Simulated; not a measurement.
# SeK2Cl6, r2SCAN: a self-consistent calculation at fixed positions

Program: an electronic-structure code (development build), plane waves with its own PAW datasets. The cell is a known structure type with other elements put in, then strained and with its atoms displaced. It was generated, and needn't be a real material.

## Input

Lengths are in Å, energies in eV and positions fractional. Keys for the starting density, mixing and convergence are left out.

```yaml
crystal:
  lattice:
    - [-0.005923, 5.024382, 4.964708]
    - [5.020949, -0.010435, 4.96922]
    - [5.016529, 5.024474, -0.006015]
  atoms:
    - { symbol: Se, position: [0.994432, 0.99242, 0.012122] }
    - { symbol: K, position: [0.228296, 0.250394, 0.258866] }
    - { symbol: K, position: [0.786417, 0.721337, 0.744164] }
    - { symbol: Cl, position: [0.765278, 0.239989, 0.250067] }
    - { symbol: Cl, position: [0.236005, 0.744698, 0.240303] }
    - { symbol: Cl, position: [0.231031, 0.7197, 0.79481] }
    - { symbol: Cl, position: [0.745555, 0.241939, 0.780041] }
    - { symbol: Cl, position: [0.215472, 0.25781, 0.754473] }
    - { symbol: Cl, position: [0.758006, 0.761175, 0.251058] }
kpoints:
  mp_grid: { grid: [3, 3, 3], shift: [0.0, 0.5, 0.5] }
magnetization:
  spin_polarized: false
scf:
  occupations: { method: methfessel_paxton, width: 0.0388 }
  lower_state_search: "off"
hamiltonian:
  pseudopotentials: { kind: paw }
  xc: r2scan
basis:
  ecutwfc: 500
```

## Result

- Free energy: -15075.6291 eV per cell, -1675.0699 eV per atom (its zero depends on the PAW datasets)
- Energy extrapolated to zero smearing: -15075.6291 eV per cell
- Valence electrons: 76
- k-points at the start of the run: 14
- Spin: not polarised

Electrons near each atom are the smooth valence density's integral over a sphere (radii in Å: Se 1.40, K 1.40, Cl 1.28). The spheres may overlap, only waves up to 11 Å⁻¹ are summed, and the values aren't ionic charges.

| Atom | Electrons |
|---|---|
| Se 1 | 14.86 |
| K 2 | 7.78 |
| K 3 | 7.79 |
| Cl 4 | 6.17 |
| Cl 5 | 6.20 |
| Cl 6 | 6.17 |
| Cl 7 | 6.19 |
| Cl 8 | 6.20 |
| Cl 9 | 6.21 |

Long-wave Fourier components of the smooth valence density, as its integral over the cell times exp(-iG·r), in electrons:

| h k l | d, Å | Re | Im |
|---|---|---|---|
| 0 1 0 | 5.789 | 12.0 | 0.40 |
| 0 0 1 | 5.782 | 16.4 | -1.31 |
| 1 0 0 | 5.782 | 19.7 | 0.51 |
| 1 1 1 | 5.773 | 16.1 | 0.13 |
| 1 0 1 | 5.030 | 10.6 | -0.42 |
| 0 1 1 | 5.022 | 10.6 | -2.41 |
| 1 1 0 | 4.970 | 10.3 | 2.85 |
| 1 -1 0 | 3.557 | 13.8 | 0.42 |
| 1 1 2 | 3.550 | 14.8 | 0.84 |
| 0 1 -1 | 3.539 | 13.9 | 4.22 |
| 1 0 -1 | 3.533 | 14.4 | -0.22 |
| 1 2 1 | 3.532 | 14.3 | 2.06 |
| 2 1 1 | 3.531 | 14.5 | -1.13 |
| 1 -1 1 | 3.033 | 10.3 | -1.15 |

This state isn't known to be the ground state.
